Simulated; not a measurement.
# H4Hf2, PBE: a self-consistent calculation at fixed positions

Program: an electronic-structure code (development build), plane waves with its own PAW datasets. The cell is a known structure type with other elements put in, then strained and with its atoms displaced. It was generated, and needn't be a real material.

## Input

Lengths are in Å, energies in eV and positions fractional. Keys for the starting density, mixing and convergence are left out.

```yaml
crystal:
  lattice:
    - [-0.001797, 3.342347, 3.33965]
    - [3.346596, -0.005097, 3.34295]
    - [3.346763, 3.345813, -0.005263]
  atoms:
    - { symbol: H, position: [0.602076, 0.645135, 0.622213] }
    - { symbol: H, position: [0.128898, 0.610231, 0.658663] }
    - { symbol: H, position: [0.594001, 0.622171, 0.140388] }
    - { symbol: H, position: [0.621873, 0.13767, 0.603045] }
    - { symbol: Hf, position: [0.978073, 0.999788, 0.98866] }
    - { symbol: Hf, position: [0.281175, 0.23052, 0.233657] }
kpoints:
  mp_grid: { grid: [5, 5, 5], shift: [0.0, 0.5, 0.5] }
magnetization:
  spin_polarized: false
scf:
  occupations: { method: fermi_dirac }
  lower_state_search: "off"
hamiltonian:
  pseudopotentials: { kind: paw }
  xc: pbe
basis:
  ecutwfc: 420
```

## Result

- Free energy: -31500.4687 eV per cell, -5250.0781 eV per atom (its zero depends on the PAW datasets)
- Energy extrapolated to zero smearing: -31500.3795 eV per cell
- Valence electrons: 56
- k-points at the start of the run: 63
- Spin: not polarised

Electrons near each atom are the smooth valence density's integral over a sphere (radii in Å: H 0.66, Hf 1.40). The spheres may overlap, only waves up to 11 Å⁻¹ are summed, and the values aren't ionic charges.

| Atom | Electrons |
|---|---|
| H 1 | 0.50 |
| H 2 | 0.51 |
| H 3 | 0.50 |
| H 4 | 0.50 |
| Hf 5 | 23.92 |
| Hf 6 | 23.93 |

Long-wave Fourier components of the smooth valence density, as its integral over the cell times exp(-iG·r), in electrons:

| h k l | d, Å | Re | Im |
|---|---|---|---|
| 0 0 1 | 3.867 | 20.8 | -17.3 |
| 0 1 0 | 3.867 | 21.2 | -18.7 |
| 1 0 0 | 3.862 | 14.5 | -15.9 |
| 1 1 1 | 3.859 | 17.8 | 23.0 |
| 0 1 1 | 3.348 | 0.26 | -2.80 |
| 1 0 1 | 3.347 | -0.01 | 5.59 |
| 1 1 0 | 3.344 | 0.01 | 3.96 |
| 0 1 -1 | 2.369 | 28.9 | -0.58 |
| 1 -1 0 | 2.367 | 28.0 | -2.30 |
| 1 0 -1 | 2.366 | 28.1 | -3.56 |
| 1 1 2 | 2.366 | 28.2 | 5.79 |
| 1 2 1 | 2.365 | 28.5 | 5.32 |
| 2 1 1 | 2.362 | 27.7 | 2.73 |
| 1 -1 1 | 2.020 | 9.83 | -10.1 |

This state isn't known to be the ground state.
